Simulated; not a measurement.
# IrS2, r2SCANh: a self-consistent calculation at fixed positions

Program: an electronic-structure code (development build), plane waves with its own PAW datasets. The cell is a known structure type with other elements put in, at an estimated volume. It was generated, and needn't be a real material.

## Input

Lengths are in Å, energies in eV and positions fractional. Keys for the starting density, mixing and convergence are left out.

```yaml
crystal:
  lattice:
    - [3.46831656, 0.0, 0.0]
    - [-1.73415828, 3.00365089, 0.0]
    - [0.0, 0.0, 4.92245495]
  atoms:
    - { symbol: Ir, position: [0.0, 0.0, 0.0] }
    - { symbol: S, position: [0.33333, 0.66667, 0.2492] }
    - { symbol: S, position: [0.66667, 0.33333, 0.7508] }
kpoints:
  mp_grid: { grid: [4, 4, 2], shift: [0, 0, 0] }
magnetization:
  spin_polarized: false
scf:
  occupations: { method: fermi_dirac }
hamiltonian:
  pseudopotentials: { kind: paw }
  xc: r2scanh
basis:
  ecutwfc: 500
```

## Result

The hybrid ran on the mesh above. Its free energy and density were then corrected to a 6×6×4 mesh, by adding the change that an r2SCAN run showed between the two meshes.

- Free energy: -13759.6559 eV per cell, -4586.5520 eV per atom (its zero depends on the PAW datasets)
- Valence electrons: 29
- k-points at the start of the run: 8
- Spin: not polarised

Electrons near each atom are the smooth valence density's integral over a sphere (radii in Å: Ir 1.40, S 1.32). The spheres may overlap, only waves up to 11 Å⁻¹ are summed, and the values aren't ionic charges.

| Atom | Electrons |
|---|---|
| Ir 1 | 16.37 |
| S 2 | 5.52 |
| S 3 | 5.52 |

Long-wave Fourier components of the smooth valence density, as the integral over the cell of the density times exp(-iG·r), in electrons:

| h k l | d, Å | Re | Im |
|---|---|---|---|
| 0 0 1 | 4.923 | 13.7 | 0.00 |
| 0 1 0 | 3.004 | 7.39 | 0.00 |
| 1 0 0 | 3.004 | 7.39 | 0.00 |
| 1 -1 0 | 3.004 | 7.39 | 0.00 |
| 0 1 1 | 2.564 | 11.5 | 0.00 |
| 0 1 -1 | 2.564 | 5.08 | 0.00 |
| 1 0 1 | 2.564 | 5.08 | 0.00 |
| 1 0 -1 | 2.564 | 11.5 | 0.00 |
| 1 -1 1 | 2.564 | 11.5 | 0.00 |
| 1 -1 -1 | 2.564 | 5.08 | 0.00 |
| 0 0 2 | 2.461 | 4.62 | 0.00 |
| 0 1 2 | 1.904 | 5.78 | 0.00 |
| 0 1 -2 | 1.904 | 5.74 | 0.00 |
| 1 0 2 | 1.904 | 5.74 | 0.00 |

This state isn't known to be the ground state.
